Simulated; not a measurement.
# Ti2P2, PBEsol +U: a self-consistent calculation at fixed positions

Program: an electronic-structure code (development build), plane waves with its own PAW datasets. The cell is a known structure type with other elements put in, at an estimated volume. It was generated, and needn't be a real material.

## Input

Lengths are in Å, energies in eV and positions fractional. Keys for the starting density, mixing and convergence are left out.

```yaml
crystal:
  lattice:
    - [5.12771515, 2.56385758, 2.56385758]
    - [2.56385758, 5.12771515, 2.56385758]
    - [2.56385758, 2.56385758, 5.12771515]
  atoms:
    - { symbol: Ti, position: [0.0, 0.0, 0.0], spin: 1.0 }
    - { symbol: Ti, position: [0.5, 0.5, 0.5], spin: -1.0 }
    - { symbol: P, position: [0.25, 0.25, 0.25] }
    - { symbol: P, position: [0.75, 0.75, 0.75] }
kpoints:
  mp_grid: { grid: [6, 6, 6], shift: [0.0, 0.0, 0.0] }
magnetization:
  spin_polarized: true
scf:
  occupations: { method: fermi_dirac, width: 0.0393 }
hamiltonian:
  pseudopotentials: { kind: paw }
  xc: pbesol
  hubbard:
    projectors: all-electron-ortho-atomic
    sites: [{ species: Ti, l: d, u_eff: 6.54 }]
basis:
  ecutwfc: 420
```

## Result

- Free energy: -6421.7362 eV per cell, -1605.4341 eV per atom (its zero depends on the PAW datasets)
- Energy extrapolated to zero smearing: -6421.7357 eV per cell
- Valence electrons: 34
- k-points at the start of the run: 112 (the crystal's symmetry wasn't imposed)
- Spin: collinear
- Total spin moment of the cell: about 0.0 μB

Electrons near each atom are the smooth valence density's integral over a sphere (radii in Å: Ti 1.40, P 1.39). The spheres may overlap, only waves up to 11 Å⁻¹ are summed, and the values aren't ionic charges. The spin moments are the program's own, from other spheres that don't overlap.

| Atom | Electrons | Spin moment, μB |
|---|---|---|
| Ti 1 | 10.82 | 0.99 |
| Ti 2 | 10.81 | -1.02 |
| P 3 | 4.85 | 0.01 |
| P 4 | 4.85 | 0.01 |

Long-wave Fourier components of the smooth valence density, as the integral over the cell of the density times exp(-iG·r), in electrons:

| h k l | d, Å | Re | Im |
|---|---|---|---|
| 1 0 0 | 3.092 | 0.07 | 0.00 |
| 0 0 1 | 3.092 | 0.07 | 0.00 |
| 0 1 0 | 3.092 | 0.06 | 0.00 |
| 2 2 2 | 2.961 | 10.6 | 0.00 |
| 0 1 1 | 2.961 | 10.6 | 0.00 |
| 1 0 1 | 2.961 | 10.7 | 0.00 |
| 1 1 0 | 2.961 | 10.6 | 0.00 |
| 2 1 1 | 2.564 | 15.1 | 0.00 |
| 1 1 2 | 2.564 | 15.1 | 0.00 |
| 1 2 1 | 2.564 | 15.0 | 0.00 |
| 2 1 2 | 2.353 | -0.19 | 0.00 |
| 1 2 2 | 2.353 | -0.03 | 0.00 |
| 2 2 1 | 2.353 | -0.03 | 0.00 |
| 3 3 3 | 1.974 | -0.17 | 0.00 |

This state isn't known to be the ground state.
